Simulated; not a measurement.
# Co2O2, PBE: a self-consistent calculation at fixed positions

Program: an electronic-structure code (development build), plane waves with its own PAW datasets. The cell is a known structure type with other elements put in, at an estimated volume. It was generated, and needn't be a real material.

## Input

Lengths are in Å, energies in eV and positions fractional. Keys for the starting density, mixing and convergence are left out.

```yaml
crystal:
  lattice:
    - [4.39732367, 2.19866183, 2.19866183]
    - [2.19866183, 4.39732367, 2.19866183]
    - [2.19866183, 2.19866183, 4.39732367]
  atoms:
    - { symbol: Co, position: [0.0, 0.0, 0.0], spin: 3.0 }
    - { symbol: Co, position: [0.5, 0.5, 0.5], spin: 3.0 }
    - { symbol: O, position: [0.25, 0.25, 0.25] }
    - { symbol: O, position: [0.75, 0.75, 0.75] }
kpoints:
  mp_grid: { grid: [7, 7, 7], shift: [0.5, 0.5, 0.5] }
magnetization:
  spin_polarized: true
scf:
  occupations: { method: fermi_dirac, width: 0.0205 }
hamiltonian:
  pseudopotentials: { kind: paw }
  xc: pbe
basis:
  ecutwfc: 420
```

## Result

- Free energy: -11384.2577 eV per cell, -2846.0644 eV per atom (its zero depends on the PAW datasets)
- Energy extrapolated to zero smearing: -11384.2570 eV per cell
- Valence electrons: 46
- k-points at the start of the run: 172 (the crystal's symmetry wasn't imposed)
- Spin: collinear
- Total spin moment of the cell: about 0.0 μB

Electrons near each atom are the smooth valence density's integral over a sphere (radii in Å: Co 1.39, O 0.95). The spheres may overlap, only waves up to 11 Å⁻¹ are summed, and the values aren't ionic charges. The spin moments are the program's own, from other spheres that don't overlap.

| Atom | Electrons | Spin moment, μB |
|---|---|---|
| Co 1 | 16.39 | 2.42 |
| Co 2 | 16.39 | -2.42 |
| O 3 | 5.60 | 0.00 |
| O 4 | 5.60 | 0.00 |

Long-wave Fourier components of the smooth valence density, as its integral over the cell times exp(-iG·r), in electrons:

| h k l | d, Å | Re | Im |
|---|---|---|---|
| 0 1 1 | 2.539 | 14.9 | 0.00 |
| 1 0 1 | 2.539 | 14.9 | 0.00 |
| 1 1 0 | 2.539 | 14.9 | 0.00 |
| 2 2 2 | 2.539 | 15.0 | 0.00 |
| 1 2 1 | 2.199 | 27.4 | 0.00 |
| 1 1 2 | 2.199 | 27.4 | 0.00 |
| 2 1 1 | 2.199 | 27.4 | 0.00 |
| 0 1 -1 | 1.555 | 18.6 | 0.00 |
| 1 -1 0 | 1.555 | 18.6 | 0.00 |
| 1 0 -1 | 1.555 | 18.6 | 0.00 |
| 2 3 3 | 1.555 | 18.9 | 0.00 |
| 3 3 2 | 1.555 | 18.9 | 0.00 |
| 3 2 3 | 1.555 | 18.9 | 0.00 |
| 0 2 0 | 1.326 | 9.31 | 0.00 |

This state isn't known to be the ground state.
